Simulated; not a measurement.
# Ga12Y2, r2SCAN: a self-consistent calculation at fixed positions

Program: an electronic-structure code (development build), plane waves with its own PAW datasets. The cell is strained, with displaced atoms. It was generated, and needn't be a real material.

## Input

Lengths are in Å, energies in eV and positions fractional. Keys for the starting density, mixing and convergence are left out.

```yaml
crystal:
  lattice:
    - [5.715641, -0.093484, -0.029343]
    - [-0.093484, 6.064767, -0.011245]
    - [-0.037248, -0.014274, 7.529312]
  atoms:
    - { symbol: Ga, position: [0.989258, 0.972384, 0.168885] }
    - { symbol: Ga, position: [0.989145, 0.007374, 0.836817] }
    - { symbol: Ga, position: [0.497882, 0.500108, 0.842753] }
    - { symbol: Ga, position: [0.502113, 0.49277, 0.163146] }
    - { symbol: Ga, position: [0.688093, 0.190685, 0.34433] }
    - { symbol: Ga, position: [0.809002, 0.659101, 0.348236] }
    - { symbol: Ga, position: [0.299059, 0.809154, 0.350608] }
    - { symbol: Ga, position: [0.168315, 0.308435, 0.360017] }
    - { symbol: Ga, position: [0.690833, 0.805698, 0.637572] }
    - { symbol: Ga, position: [0.8258, 0.340782, 0.638385] }
    - { symbol: Ga, position: [0.308671, 0.178792, 0.653069] }
    - { symbol: Ga, position: [0.183746, 0.67342, 0.645802] }
    - { symbol: "Y", position: [0.002431, 0.503425, 0.999822] }
    - { symbol: "Y", position: [0.50658, 0.993219, 0.983295] }
kpoints:
  mp_grid: { grid: [3, 3, 3], shift: [0.5, 0.0, 0.0] }
magnetization:
  spin_polarized: false
scf:
  occupations: { method: fermi_dirac }
  lower_state_search: "off"
hamiltonian:
  pseudopotentials: { kind: paw }
  xc: r2scan
basis:
  ecutwfc: 500
```

## Result

- Free energy: -53207.0413 eV per cell, -3800.5029 eV per atom (its zero depends on the PAW datasets)
- Energy extrapolated to zero smearing: -53207.0039 eV per cell
- Valence electrons: 178
- k-points at the start of the run: 14
- Spin: not polarised

Electrons near each atom are the smooth valence density's integral over a sphere (radii in Å: Ga 1.40, Y 1.40). The spheres may overlap, only waves up to 11 Å⁻¹ are summed, and the values aren't ionic charges.

| Atom | Electrons |
|---|---|
| Ga 1 | 12.33 |
| Ga 2 | 12.29 |
| Ga 3 | 12.33 |
| Ga 4 | 12.36 |
| Ga 5 | 12.13 |
| Ga 6 | 12.20 |
| Ga 7 | 12.11 |
| Ga 8 | 12.09 |
| Ga 9 | 12.09 |
| Ga 10 | 12.07 |
| Ga 11 | 12.15 |
| Ga 12 | 12.12 |
| Y 13 | 8.87 |
| Y 14 | 8.85 |

Long-wave Fourier components of the smooth valence density, as its integral over the cell times exp(-iG·r), in electrons:

| h k l | d, Å | Re | Im |
|---|---|---|---|
| 0 0 1 | 7.529 | -14.5 | -0.45 |
| 0 1 0 | 6.062 | -4.84 | 1.42 |
| 1 0 0 | 5.713 | 3.51 | 1.86 |
| 0 1 -1 | 4.731 | 1.64 | 0.26 |
| 0 1 1 | 4.713 | 2.95 | 1.27 |
| 1 0 -1 | 4.574 | -5.48 | 1.61 |
| 1 0 1 | 4.529 | -0.87 | -0.26 |
| 1 -1 0 | 4.225 | 13.9 | -2.10 |
| 1 1 0 | 4.093 | 13.6 | -1.41 |
| 0 0 2 | 3.764 | -27.4 | 1.37 |
| 1 -1 -1 | 3.692 | 18.6 | -0.71 |
| 1 -1 1 | 3.677 | 13.1 | 2.06 |
| 1 1 -1 | 3.611 | 15.3 | 9.57 |
| 1 1 1 | 3.581 | 17.7 | 0.62 |

This state isn't known to be the ground state.
